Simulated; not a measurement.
# BrTlSe4Al2, PBE: a self-consistent calculation at fixed positions

Program: an electronic-structure code (development build), plane waves with its own PAW datasets. The cell is a crystal's, with a point defect. It was generated, and needn't be a real material.

## Input

Lengths are in Å, energies in eV and positions fractional. Keys for the starting density, mixing and convergence are left out.

```yaml
crystal:
  lattice:
    - [-0.073689, -0.03005, 6.472288]
    - [4.143601, -4.166621, 3.208094]
    - [4.187079, 4.13641, -3.302824]
  atoms:
    - { symbol: Br, position: [0.211059, 0.02241, 0.976391] }
    - { symbol: Tl, position: [0.747691, 0.001855, 0.021418] }
    - { symbol: Se, position: [0.627269, 0.495496, 0.792926] }
    - { symbol: Se, position: [0.181504, 0.159923, 0.497661] }
    - { symbol: Se, position: [0.335234, 0.506167, 0.170631] }
    - { symbol: Se, position: [0.831927, 0.832893, 0.478529] }
    - { symbol: Al, position: [0.730908, 0.508892, 0.494252] }
    - { symbol: Al, position: [0.269906, 0.481714, 0.502225] }
kpoints:
  mp_grid: { grid: [4, 3, 3], shift: [0.5, 0.0, 0.0] }
magnetization:
  spin_polarized: true
scf:
  occupations: { method: fermi_dirac }
hamiltonian:
  pseudopotentials: { kind: paw }
  xc: pbe
total_charge: -1
basis:
  ecutwfc: 420
```

## Result

- Free energy: -37176.9668 eV per cell, -4647.1209 eV per atom (its zero depends on the PAW datasets)
- Energy extrapolated to zero smearing: -37176.8961 eV per cell
- Valence electrons: 91
- k-points at the start of the run: 18
- Spin: collinear, with every site's spin moment under 0.01 μB

Electrons near each atom are the smooth valence density's integral over a sphere (radii in Å: Br 1.40, Tl 1.40, Se 1.40, Al 1.40). The spheres may overlap, only waves up to 11 Å⁻¹ are summed, and the values aren't ionic charges.

| Atom | Electrons |
|---|---|
| Br 1 | 5.99 |
| Tl 2 | 11.17 |
| Se 3 | 15.20 |
| Se 4 | 14.97 |
| Se 5 | 15.07 |
| Se 6 | 14.96 |
| Al 7 | 2.04 |
| Al 8 | 2.32 |

Long-wave Fourier components of the smooth valence density, as its integral over the cell times exp(-iG·r), in electrons:

| h k l | d, Å | Re | Im |
|---|---|---|---|
| 0 1 0 | 5.891 | -1.23 | -0.53 |
| 0 0 1 | 5.848 | -5.37 | -1.56 |
| 1 0 -1 | 5.167 | -0.55 | 6.48 |
| 1 1 -1 | 5.120 | -1.85 | 3.48 |
| 1 0 0 | 5.074 | -3.45 | 2.44 |
| 1 1 0 | 5.054 | 3.53 | 7.12 |
| 0 1 1 | 4.164 | -4.87 | -3.30 |
| 0 1 -1 | 4.136 | -9.36 | 1.87 |
| 1 -1 -1 | 3.255 | -35.7 | 7.29 |
| 1 0 -2 | 3.252 | 32.8 | -1.12 |
| 2 1 -1 | 3.235 | 33.5 | -2.27 |
| 1 1 -2 | 3.234 | -34.7 | 8.27 |
| 1 -1 0 | 3.225 | 37.2 | 4.60 |
| 1 2 -1 | 3.220 | 31.4 | 2.53 |

This state isn't known to be the ground state.
